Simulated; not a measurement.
# CCd4As3, PBE: a self-consistent calculation at fixed positions

Program: an electronic-structure code (development build), plane waves with its own PAW datasets. The cell is a known structure type with other elements put in, at an estimated volume. It was generated, and needn't be a real material.

## Input

Lengths are in Å, energies in eV and positions fractional. Keys for the starting density, mixing and convergence are left out.

```yaml
crystal:
  lattice:
    - [4.251847, 0.0, 0.0]
    - [-2.125924, 3.682211, 0.0]
    - [-2.125924, 1.227404, 11.700684]
  atoms:
    - { symbol: C, position: [0.5, 0.5, 0.5] }
    - { symbol: Cd, position: [0.08647, 0.91353, 0.25941] }
    - { symbol: Cd, position: [0.91353, 0.08647, 0.74059] }
    - { symbol: Cd, position: [0.30242, 0.69758, 0.90726] }
    - { symbol: Cd, position: [0.69758, 0.30242, 0.09274] }
    - { symbol: As, position: [0.231, 0.769, 0.693] }
    - { symbol: As, position: [0.769, 0.231, 0.307] }
    - { symbol: As, position: [0.0, 0.0, 0.0] }
kpoints:
  mp_grid: { grid: [5, 5, 2], shift: [0.0, 0.0, 0.5] }
magnetization:
  spin_polarized: false
scf:
  occupations: { method: fermi_dirac }
  lower_state_search: "off"
hamiltonian:
  pseudopotentials: { kind: paw }
  xc: pbe
total_charge: 2
basis:
  ecutwfc: 420
```

## Result

- Free energy: -47847.9664 eV per cell, -5980.9958 eV per atom (its zero depends on the PAW datasets)
- Energy extrapolated to zero smearing: -47847.8909 eV per cell
- Valence electrons: 127
- k-points at the start of the run: 15
- Spin: not polarised

Electrons near each atom are the smooth valence density's integral over a sphere (radii in Å: C 1.06, Cd 1.40, As 1.40). The spheres may overlap, only waves up to 11 Å⁻¹ are summed, and the values aren't ionic charges.

| Atom | Electrons |
|---|---|
| C 1 | 2.72 |
| Cd 2 | 18.81 |
| Cd 3 | 18.81 |
| Cd 4 | 18.80 |
| Cd 5 | 18.80 |
| As 6 | 13.95 |
| As 7 | 13.95 |
| As 8 | 14.04 |

Long-wave Fourier components of the smooth valence density, as its integral over the cell times exp(-iG·r), in electrons:

| h k l | d, Å | Re | Im |
|---|---|---|---|
| 0 0 1 | 11.701 | 30.5 | 0.00 |
| 0 0 2 | 5.850 | -24.6 | 0.00 |
| 0 0 3 | 3.900 | 29.2 | 0.00 |
| 0 1 0 | 3.662 | 27.4 | 0.00 |
| 1 0 0 | 3.662 | 27.4 | 0.00 |
| 1 -1 -1 | 3.662 | 27.4 | 0.00 |
| 0 1 1 | 3.604 | -17.7 | 0.00 |
| 1 0 -1 | 3.604 | -17.7 | 0.00 |
| 1 -1 0 | 3.604 | -17.7 | 0.00 |
| 0 1 -1 | 3.395 | 23.2 | 0.00 |
| 1 0 1 | 3.395 | 23.2 | 0.00 |
| 1 -1 -2 | 3.395 | 23.2 | 0.00 |
| 0 1 2 | 3.261 | -33.8 | 0.00 |
| 1 0 -2 | 3.261 | -33.8 | 0.00 |

This state isn't known to be the ground state.
